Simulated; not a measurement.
# O4P, BLYP: a self-consistent calculation at fixed positions

Program: an electronic-structure code (development build), plane waves with its own PAW datasets. The system is an isolated atom, molecule or cluster in a periodic box.

## Input

Lengths are in Å, energies in eV and positions fractional. Keys for the starting density, mixing and convergence are left out.

```yaml
crystal:
  lattice:
    - [10.662993, 0.0, 0.0]
    - [0.0, 10.662993, 0.0]
    - [0.0, 0.0, 10.662993]
  atoms:
    - { symbol: O, position: [0.421462828, 0.421462828, 0.590107042] }
    - { symbol: O, position: [0.583432443, 0.416567557, 0.41772511] }
    - { symbol: P, position: [0.5, 0.5, 0.5] }
    - { symbol: O, position: [0.578537172, 0.578537172, 0.590107042] }
    - { symbol: O, position: [0.416567557, 0.583432443, 0.41772511] }
kpoints:
  mp_grid: { grid: [1, 1, 1], shift: [0.0, 0.0, 0.0] }
magnetization:
  spin_polarized: false
scf:
  occupations: { method: cold, width: 0.1305 }
  lower_state_search: "off"
hamiltonian:
  pseudopotentials: { kind: paw }
  xc: blyp
total_charge: -1
basis:
  ecutwfc: 420
```

## Result

- Free energy: -3036.6414 eV per cell, -607.3283 eV per atom (its zero depends on the PAW datasets)
- Energy extrapolated to zero smearing: -3036.6107 eV per cell
- Valence electrons: 30
- k-points at the start of the run: 1
- Spin: not polarised

Electrons near each atom are the smooth valence density's integral over a sphere (radii in Å: O 0.95, P 1.39). The spheres may overlap, only waves up to 11 Å⁻¹ are summed, and the values aren't ionic charges.

| Atom | Electrons |
|---|---|
| O 1 | 5.71 |
| O 2 | 5.71 |
| P 3 | 9.93 |
| O 4 | 5.71 |
| O 5 | 5.71 |

Long-wave Fourier components of the smooth valence density, as its integral over the cell times exp(-iG·r), in electrons:

| h k l | d, Å | Re | Im |
|---|---|---|---|
| 0 0 1 | 10.663 | -25.2 | 0.50 |
| 0 1 0 | 10.663 | -25.6 | 0.00 |
| 1 0 0 | 10.663 | -25.6 | 0.00 |
| 0 1 1 | 7.540 | 21.6 | -0.52 |
| 0 1 -1 | 7.540 | 21.6 | 0.52 |
| 1 0 1 | 7.540 | 21.6 | -0.52 |
| 1 0 -1 | 7.540 | 21.6 | 0.52 |
| 1 1 0 | 7.540 | 22.3 | 0.00 |
| 1 -1 0 | 7.540 | 21.6 | 0.00 |
| 1 1 1 | 6.156 | -18.8 | -2.40 |
| 1 1 -1 | 6.156 | -18.8 | 2.40 |
| 1 -1 1 | 6.156 | -18.2 | 3.42 |
| 1 -1 -1 | 6.156 | -18.2 | -3.42 |
| 0 0 2 | 5.332 | 13.6 | -0.50 |

This state isn't known to be the ground state.
